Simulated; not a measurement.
# RbGeBr2, r2SCAN: a self-consistent calculation at fixed positions

Program: an electronic-structure code (development build), plane waves with its own PAW datasets. The cell is a known structure type with other elements put in, then strained and with its atoms displaced. It was generated, and needn't be a real material.

## Input

Lengths are in Å, energies in eV and positions fractional. Keys for the starting density, mixing and convergence are left out.

```yaml
crystal:
  lattice:
    - [3.775847, 0.080771, -0.003895]
    - [-1.817974, 3.371759, 0.05528]
    - [-0.053946, -2.159139, 7.248086]
  atoms:
    - { symbol: Rb, position: [0.01607, 0.988717, 0.995432] }
    - { symbol: Ge, position: [0.558469, 0.982252, 0.516658] }
    - { symbol: Br, position: [0.199058, 0.346429, 0.658401] }
    - { symbol: Br, position: [0.712483, 0.519197, 0.328174] }
kpoints:
  mp_grid: { grid: [5, 6, 3], shift: [0.5, 0.5, 0.0] }
magnetization:
  spin_polarized: false
scf:
  occupations: { method: fermi_dirac }
  lower_state_search: "off"
hamiltonian:
  pseudopotentials: { kind: paw }
  xc: r2scan
basis:
  ecutwfc: 500
```

## Result

- Free energy: -13165.6480 eV per cell, -3291.4120 eV per atom (its zero depends on the PAW datasets)
- Energy extrapolated to zero smearing: -13165.6167 eV per cell
- Valence electrons: 37
- k-points at the start of the run: 45
- Spin: not polarised

Electrons near each atom are the smooth valence density's integral over a sphere (radii in Å: Rb 1.40, Ge 1.40, Br 1.40). The spheres may overlap, only waves up to 11 Å⁻¹ are summed, and the values aren't ionic charges.

| Atom | Electrons |
|---|---|
| Rb 1 | 7.53 |
| Ge 2 | 13.35 |
| Br 3 | 6.44 |
| Br 4 | 6.36 |

Long-wave Fourier components of the smooth valence density, as its integral over the cell times exp(-iG·r), in electrons:

| h k l | d, Å | Re | Im |
|---|---|---|---|
| 0 0 1 | 7.281 | -11.4 | 1.29 |
| 0 0 2 | 3.640 | 11.6 | -2.21 |
| 0 1 -1 | 3.352 | -5.36 | -2.11 |
| 1 0 0 | 3.329 | -4.62 | 3.24 |
| 0 1 0 | 3.283 | 9.54 | -0.85 |
| 1 -1 0 | 3.217 | -1.41 | 3.37 |
| 1 0 -1 | 3.201 | 8.65 | -4.48 |
| 1 -1 1 | 3.095 | 6.49 | -5.44 |
| 1 0 1 | 2.879 | 16.6 | -3.09 |
| 0 1 -2 | 2.851 | 17.0 | 4.52 |
| 1 -1 -1 | 2.811 | 15.1 | -4.61 |
| 0 1 1 | 2.729 | -1.90 | 2.14 |
| 1 0 -2 | 2.648 | -1.83 | 1.54 |
| 1 -1 2 | 2.583 | -1.33 | 5.03 |

This state isn't known to be the ground state.
